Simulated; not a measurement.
# Ca4P4Ce2, PBE +U: a self-consistent calculation at fixed positions

Program: an electronic-structure code (development build), plane waves with its own PAW datasets. The cell is a known structure type with other elements put in, at an estimated volume. It was generated, and needn't be a real material.

## Input

Lengths are in Å, energies in eV and positions fractional. Keys for the starting density, mixing and convergence are left out.

```yaml
crystal:
  lattice:
    - [4.51368856, 0.0, 0.0]
    - [0.0, 4.51368856, 0.0]
    - [0.0, 0.0, 10.74130057]
  atoms:
    - { symbol: Ca, position: [0.0, 0.0, 0.0] }
    - { symbol: Ca, position: [0.5, 0.5, 0.0] }
    - { symbol: P, position: [0.0, 0.5, 0.86] }
    - { symbol: P, position: [0.5, 0.0, 0.14] }
    - { symbol: Ce, position: [0.0, 0.5, 0.26], spin: 1.0 }
    - { symbol: Ce, position: [0.5, 0.0, 0.74], spin: 1.0 }
    - { symbol: P, position: [0.0, 0.0, 0.5] }
    - { symbol: P, position: [0.5, 0.5, 0.5] }
    - { symbol: Ca, position: [0.0, 0.5, 0.63] }
    - { symbol: Ca, position: [0.5, 0.0, 0.37] }
kpoints:
  mp_grid: { grid: [4, 4, 2], shift: [0.0, 0.0, 0.5] }
magnetization:
  spin_polarized: true
scf:
  occupations: { method: fermi_dirac }
hamiltonian:
  pseudopotentials: { kind: paw }
  xc: pbe
  hubbard:
    projectors: all-electron-ortho-atomic
    sites: [{ species: Ce, l: f, u_eff: 6.72 }]
basis:
  ecutwfc: 420
```

## Result

- Free energy: -23444.5017 eV per cell, -2344.4502 eV per atom (its zero depends on the PAW datasets)
- Energy extrapolated to zero smearing: -23444.3875 eV per cell
- Valence electrons: 84
- k-points at the start of the run: 16 (the crystal's symmetry wasn't imposed)
- Spin: collinear
- Total spin moment of the cell: about 3.8 μB

Electrons near each atom are the smooth valence density's integral over a sphere (radii in Å: Ca 1.40, P 1.39, Ce 1.40). The spheres may overlap, only waves up to 11 Å⁻¹ are summed, and the values aren't ionic charges. The spin moments are the program's own, from other spheres that don't overlap.

| Atom | Electrons | Spin moment, μB |
|---|---|---|
| Ca 1 | 8.77 | 0.11 |
| Ca 2 | 8.77 | 0.11 |
| P 3 | 4.67 | -0.01 |
| P 4 | 4.67 | -0.01 |
| Ce 5 | 9.28 | 1.27 |
| Ce 6 | 9.28 | 1.27 |
| P 7 | 4.51 | 0.00 |
| P 8 | 4.51 | 0.00 |
| Ca 9 | 8.92 | 0.02 |
| Ca 10 | 8.92 | 0.02 |

Long-wave Fourier components of the smooth valence density, as its integral over the cell times exp(-iG·r), in electrons:

| h k l | d, Å | Re | Im |
|---|---|---|---|
| 0 0 1 | 10.741 | 1.15 | 0.00 |
| 0 0 2 | 5.371 | 4.35 | 0.00 |
| 0 1 1 | 4.161 | 0.00 | -1.27 |
| 0 1 -1 | 4.161 | 0.00 | 1.27 |
| 1 0 1 | 4.161 | 0.00 | 1.26 |
| 1 0 -1 | 4.161 | 0.00 | -1.26 |
| 0 0 3 | 3.580 | 15.5 | 0.00 |
| 0 1 2 | 3.455 | 0.00 | 6.43 |
| 0 1 -2 | 3.455 | 0.00 | -6.43 |
| 1 0 2 | 3.455 | 0.00 | -6.44 |
| 1 0 -2 | 3.455 | 0.00 | 6.44 |
| 1 1 0 | 3.192 | -10.2 | 0.00 |
| 1 -1 0 | 3.192 | -10.2 | 0.00 |
| 1 1 1 | 3.059 | 13.6 | 0.00 |

This state isn't known to be the ground state. An open f shell has many self-consistent states, and a run often ends in a higher one.
